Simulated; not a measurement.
# N2Ag2O2C2, a composed functional: a self-consistent calculation at fixed positions

Program: an electronic-structure code (development build), plane waves with its own PAW datasets. The cell is strained, with displaced atoms. It was generated, and needn't be a real material.

## Input

Lengths are in Å, energies in eV and positions fractional. Keys for the starting density, mixing and convergence are left out.

```yaml
crystal:
  lattice:
    - [5.531398, 0.014127, -0.002792]
    - [0.016447, 6.433617, -0.07142]
    - [-0.001743, -0.038288, 3.435784]
  atoms:
    - { symbol: "N", position: [0.768097, 0.252439, 0.219769] }
    - { symbol: "N", position: [0.203254, 0.747378, 0.774296] }
    - { symbol: Ag, position: [0.991616, 0.990754, 0.989726] }
    - { symbol: Ag, position: [0.00977, 0.501731, 0.011333] }
    - { symbol: O, position: [0.375681, 0.250371, 0.423018] }
    - { symbol: O, position: [0.626884, 0.748309, 0.551614] }
    - { symbol: C, position: [0.567342, 0.24381, 0.331894] }
    - { symbol: C, position: [0.419668, 0.752002, 0.673058] }
kpoints:
  mp_grid: { grid: [3, 3, 5], shift: [0.0, 0.0, 0.5] }
magnetization:
  spin_polarized: false
scf:
  occupations: { method: fermi_dirac }
  lower_state_search: "off"
hamiltonian:
  pseudopotentials: { kind: paw }
  xc: { exchange: r2scan, correlation: pbe }
total_charge: 1
basis:
  ecutwfc: 500
```

## Result

- Free energy: -17618.1491 eV per cell, -2202.2686 eV per atom (its zero depends on the PAW datasets)
- Energy extrapolated to zero smearing: -17618.0819 eV per cell
- Valence electrons: 67
- k-points at the start of the run: 23
- Spin: not polarised

Electrons near each atom are the smooth valence density's integral over a sphere (radii in Å: N 1.02, Ag 1.40, O 0.95, C 1.06). The spheres may overlap, only waves up to 11 Å⁻¹ are summed, and the values aren't ionic charges.

| Atom | Electrons |
|---|---|
| N 1 | 5.39 |
| N 2 | 5.29 |
| Ag 3 | 17.84 |
| Ag 4 | 17.82 |
| O 5 | 6.14 |
| O 6 | 5.90 |
| C 7 | 6.06 |
| C 8 | 5.19 |

Long-wave Fourier components of the smooth valence density, as its integral over the cell times exp(-iG·r), in electrons:

| h k l | d, Å | Re | Im |
|---|---|---|---|
| 0 1 0 | 6.432 | -0.09 | 1.14 |
| 1 0 0 | 5.531 | 21.4 | -0.11 |
| 1 1 0 | 4.205 | 3.11 | 3.66 |
| 1 -1 0 | 4.183 | -3.34 | -0.24 |
| 0 0 1 | 3.435 | 17.7 | -0.80 |
| 0 2 0 | 3.216 | 5.39 | 1.04 |
| 0 1 -1 | 3.058 | 14.0 | -1.08 |
| 0 1 1 | 3.002 | -13.9 | 2.22 |
| 1 0 -1 | 2.919 | 26.6 | -1.18 |
| 1 0 1 | 2.917 | 37.5 | 0.91 |
| 1 2 0 | 2.787 | 31.7 | 1.08 |
| 1 -2 0 | 2.774 | 31.8 | -1.38 |
| 2 0 0 | 2.766 | 19.8 | -1.09 |
| 1 1 -1 | 2.680 | 1.77 | 0.24 |

This state isn't known to be the ground state.
